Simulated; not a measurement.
# C6H6, a composed functional: a self-consistent calculation at fixed positions

Program: an electronic-structure code (development build), plane waves with its own PAW datasets. The system is an isolated atom, molecule or cluster in a periodic box.

## Input

Lengths are in Å, energies in eV and positions fractional. Keys for the starting density, mixing and convergence are left out.

```yaml
crystal:
  lattice:
    - [15.158897, 0.0, 0.0]
    - [0.0, 12.222437, 0.0]
    - [0.0, 0.0, 14.704886]
  atoms:
    - { symbol: C, position: [0.587997584, 0.536688048, 0.506586114] }
    - { symbol: C, position: [0.526193176, 0.544994785, 0.579395653] }
    - { symbol: C, position: [0.440508379, 0.509312834, 0.575028569] }
    - { symbol: C, position: [0.409636132, 0.458219351, 0.495000626] }
    - { symbol: C, position: [0.462949607, 0.455335541, 0.420416572] }
    - { symbol: C, position: [0.55232132, 0.489750736, 0.428182917] }
    - { symbol: H, position: [0.655886831, 0.563717092, 0.518148259] }
    - { symbol: H, position: [0.547833471, 0.573213095, 0.645262403] }
    - { symbol: H, position: [0.396233205, 0.512434377, 0.63159765] }
    - { symbol: H, position: [0.344113169, 0.434689503, 0.487724458] }
    - { symbol: H, position: [0.44314595, 0.426786905, 0.354737597] }
    - { symbol: H, position: [0.598443465, 0.487809441, 0.367207375] }
kpoints:
  mp_grid: { grid: [1, 1, 1], shift: [0.0, 0.0, 0.0] }
magnetization:
  spin_polarized: false
scf:
  occupations: { method: cold, width: 0.0158 }
  lower_state_search: "off"
hamiltonian:
  pseudopotentials: { kind: paw }
  xc: { exchange: slater, correlation: lda }
basis:
  ecutwfc: 420
```

## Result

- Free energy: -1550.3000 eV per cell, -129.1917 eV per atom (its zero depends on the PAW datasets)
- Energy extrapolated to zero smearing: -1550.3000 eV per cell
- Valence electrons: 30
- k-points at the start of the run: 1
- Spin: not polarised

Electrons near each atom are the smooth valence density's integral over a sphere (radii in Å: C 1.06, H 0.66). The spheres may overlap, only waves up to 11 Å⁻¹ are summed, and the values aren't ionic charges.

| Atom | Electrons |
|---|---|
| C 1 | 4.61 |
| C 2 | 4.68 |
| C 3 | 4.71 |
| C 4 | 4.76 |
| C 5 | 4.71 |
| C 6 | 4.57 |
| H 7 | 0.85 |
| H 8 | 0.88 |
| H 9 | 0.88 |
| H 10 | 0.93 |
| H 11 | 0.88 |
| H 12 | 0.81 |

Long-wave Fourier components of the smooth valence density, as its integral over the cell times exp(-iG·r), in electrons:

| h k l | d, Å | Re | Im |
|---|---|---|---|
| 1 0 0 | 15.159 | -26.2 | -0.55 |
| 0 0 1 | 14.705 | -26.2 | 0.13 |
| 0 1 0 | 12.222 | -28.0 | -0.14 |
| 1 0 1 | 10.555 | 23.3 | 0.35 |
| 1 0 -1 | 10.555 | 22.3 | 0.58 |
| 1 1 0 | 9.515 | 22.6 | 0.59 |
| 1 -1 0 | 9.515 | 26.5 | 0.41 |
| 0 1 1 | 9.399 | 22.4 | 0.02 |
| 0 1 -1 | 9.399 | 26.6 | 0.27 |
| 1 1 1 | 7.988 | -18.2 | -0.37 |
| 1 1 -1 | 7.988 | -20.9 | -0.66 |
| 1 -1 1 | 7.988 | -25.7 | -0.26 |
| 1 -1 -1 | 7.988 | -20.7 | -0.39 |
| 2 0 0 | 7.579 | 17.0 | 0.86 |

This state isn't known to be the ground state.
